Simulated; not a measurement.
# SnTlAs2S6, PBE: a self-consistent calculation at fixed positions

Program: an electronic-structure code (development build), plane waves with its own PAW datasets. The cell is a crystal's, with a point defect. It was generated, and needn't be a real material.

## Input

Lengths are in Å, energies in eV and positions fractional. Keys for the starting density, mixing and convergence are left out.

```yaml
crystal:
  lattice:
    - [6.71116, -0.001495, -0.011953]
    - [-3.356875, 5.817268, -0.001718]
    - [-0.012819, -0.009529, 7.192659]
  atoms:
    - { symbol: Sn, position: [0.011966, 0.999708, 0.020412] }
    - { symbol: Tl, position: [0.661143, 0.351361, 0.607132] }
    - { symbol: As, position: [0.344344, 0.684386, 0.943343] }
    - { symbol: As, position: [0.663694, 0.341618, 0.077446] }
    - { symbol: S, position: [0.239457, 0.340644, 0.7736] }
    - { symbol: S, position: [0.672352, 0.883845, 0.74566] }
    - { symbol: S, position: [0.127838, 0.773325, 0.76905] }
    - { symbol: S, position: [0.800861, 0.637586, 0.235643] }
    - { symbol: S, position: [0.32256, 0.143921, 0.217461] }
    - { symbol: S, position: [0.87764, 0.214122, 0.222545] }
kpoints:
  mp_grid: { grid: [3, 3, 3], shift: [0.0, 0.0, 0.5] }
magnetization:
  spin_polarized: false
scf:
  occupations: { method: fermi_dirac }
  lower_state_search: "off"
hamiltonian:
  pseudopotentials: { kind: paw }
  xc: pbe
basis:
  ecutwfc: 420
```

## Result

- Free energy: -32593.7403 eV per cell, -3259.3740 eV per atom (its zero depends on the PAW datasets)
- Energy extrapolated to zero smearing: -32593.6517 eV per cell
- Valence electrons: 93
- k-points at the start of the run: 14
- Spin: not polarised

Electrons near each atom are the smooth valence density's integral over a sphere (radii in Å: Sn 1.40, Tl 1.40, As 1.40, S 1.32). The spheres may overlap, only waves up to 11 Å⁻¹ are summed, and the values aren't ionic charges.

| Atom | Electrons |
|---|---|
| Sn 1 | 12.27 |
| Tl 2 | 11.12 |
| As 3 | 13.98 |
| As 4 | 14.42 |
| S 5 | 5.17 |
| S 6 | 5.12 |
| S 7 | 5.27 |
| S 8 | 5.46 |
| S 9 | 5.45 |
| S 10 | 5.29 |

Long-wave Fourier components of the smooth valence density, as its integral over the cell times exp(-iG·r), in electrons:

| h k l | d, Å | Re | Im |
|---|---|---|---|
| 0 0 1 | 7.193 | 31.9 | 3.95 |
| 0 1 0 | 5.816 | -4.48 | -8.41 |
| 1 -1 0 | 5.814 | -0.92 | -12.0 |
| 1 0 0 | 5.812 | -3.88 | 8.03 |
| 1 0 -1 | 4.530 | -6.56 | -3.10 |
| 0 1 -1 | 4.529 | 15.8 | 8.87 |
| 1 -1 -1 | 4.526 | 12.9 | 8.64 |
| 1 -1 1 | 4.518 | -7.41 | 2.09 |
| 0 1 1 | 4.517 | -6.72 | 3.46 |
| 1 0 1 | 4.511 | 12.8 | -13.4 |
| 0 0 2 | 3.596 | 5.86 | -13.6 |
| 1 -2 0 | 3.358 | 31.1 | 7.47 |
| 1 1 0 | 3.357 | 31.0 | -2.69 |
| 2 -1 0 | 3.356 | 30.2 | -1.24 |

This state isn't known to be the ground state.
